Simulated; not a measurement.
# Mn4V2As4Zn, a composed functional +U: a self-consistent calculation at fixed positions

Program: an electronic-structure code (development build), plane waves with its own PAW datasets. The cell is a stack of two films. It was generated, and needn't be a real material.

## Input

Lengths are in Å, energies in eV and positions fractional. Keys for the starting density, mixing and convergence are left out.

```yaml
crystal:
  lattice:
    - [3.967968, -0.024368, 0.0159]
    - [0.040676, -6.350732, -0.010081]
    - [0.032787, 0.012453, 8.119539]
  atoms:
    - { symbol: Mn, position: [0.992493, 0.826822, 0.315314] }
    - { symbol: Mn, position: [0.543301, 0.143059, 0.130335] }
    - { symbol: V, position: [0.017334, 0.512376, 0.100427] }
    - { symbol: V, position: [0.573029, 0.508753, 0.329102] }
    - { symbol: As, position: [0.051204, 0.207799, 0.328786] }
    - { symbol: As, position: [0.505423, 0.755693, 0.112289] }
    - { symbol: Mn, position: [0.688226, 0.633783, 0.743826] }
    - { symbol: Mn, position: [0.172366, 0.914158, 0.563518] }
    - { symbol: As, position: [0.72646, 0.004867, 0.736645] }
    - { symbol: As, position: [0.176547, 0.522476, 0.556124] }
    - { symbol: Zn, position: [0.199836, 0.274355, 0.893066] }
kpoints:
  mp_grid: { grid: [5, 3, 3], shift: [0.5, 0.0, 0.5] }
magnetization:
  spin_polarized: false
scf:
  occupations: { method: fermi_dirac }
  lower_state_search: "off"
hamiltonian:
  pseudopotentials: { kind: paw }
  xc: { exchange: r2scan, correlation: pbesol }
  hubbard:
    projectors: atomic
    sites:
      - { species: Mn, l: d, u_eff: 2.06 }
      - { species: V, l: d, u_eff: 2.91 }
basis:
  ecutwfc: 500
```

## Result

- Free energy: -44261.8619 eV per cell, -4023.8056 eV per atom (its zero depends on the PAW datasets)
- Energy extrapolated to zero smearing: -44261.7543 eV per cell
- Valence electrons: 158
- k-points at the start of the run: 23
- Spin: not polarised

Electrons near each atom are the smooth valence density's integral over a sphere (radii in Å: Mn 1.40, V 1.40, As 1.40, Zn 1.40). The spheres may overlap, only waves up to 11 Å⁻¹ are summed, and the values aren't ionic charges.

| Atom | Electrons |
|---|---|
| Mn 1 | 14.67 |
| Mn 2 | 14.29 |
| V 3 | 12.21 |
| V 4 | 12.27 |
| As 5 | 14.29 |
| As 6 | 14.43 |
| Mn 7 | 14.17 |
| Mn 8 | 14.60 |
| As 9 | 14.16 |
| As 10 | 14.25 |
| Zn 11 | 11.19 |

Eigenvalues of the Hubbard occupation matrices (for one spin):

- Mn 1 3d: 0.30 0.43 0.75 0.84 0.89
- Mn 2 3d: 0.16 0.23 0.84 0.92 0.95
- V 3 3d: 0.16 0.26 0.44 0.70 0.78
- V 4 3d: 0.26 0.33 0.37 0.67 0.73
- Mn 7 3d: 0.15 0.23 0.87 0.89 0.94
- Mn 8 3d: 0.33 0.36 0.78 0.83 0.89

Long-wave Fourier components of the smooth valence density, as its integral over the cell times exp(-iG·r), in electrons:

| h k l | d, Å | Re | Im |
|---|---|---|---|
| 0 0 1 | 8.119 | -7.10 | -17.0 |
| 0 1 0 | 6.350 | -3.06 | 11.3 |
| 0 1 -1 | 5.010 | 2.40 | -16.1 |
| 0 1 1 | 4.994 | -6.58 | -7.28 |
| 0 0 2 | 4.060 | -20.2 | -16.1 |
| 1 0 0 | 3.968 | 8.44 | -3.71 |
| 1 0 1 | 3.576 | -27.1 | 8.53 |
| 1 0 -1 | 3.554 | -15.4 | 14.4 |
| 0 1 -2 | 3.425 | -26.6 | -1.22 |
| 0 1 2 | 3.416 | 9.71 | -6.10 |
| 1 1 0 | 3.384 | -10.8 | -0.04 |
| 1 -1 0 | 3.346 | 11.7 | 9.10 |
| 0 2 0 | 3.175 | 5.04 | -10.5 |
| 1 1 1 | 3.129 | -30.7 | -13.0 |

This state isn't known to be the ground state.
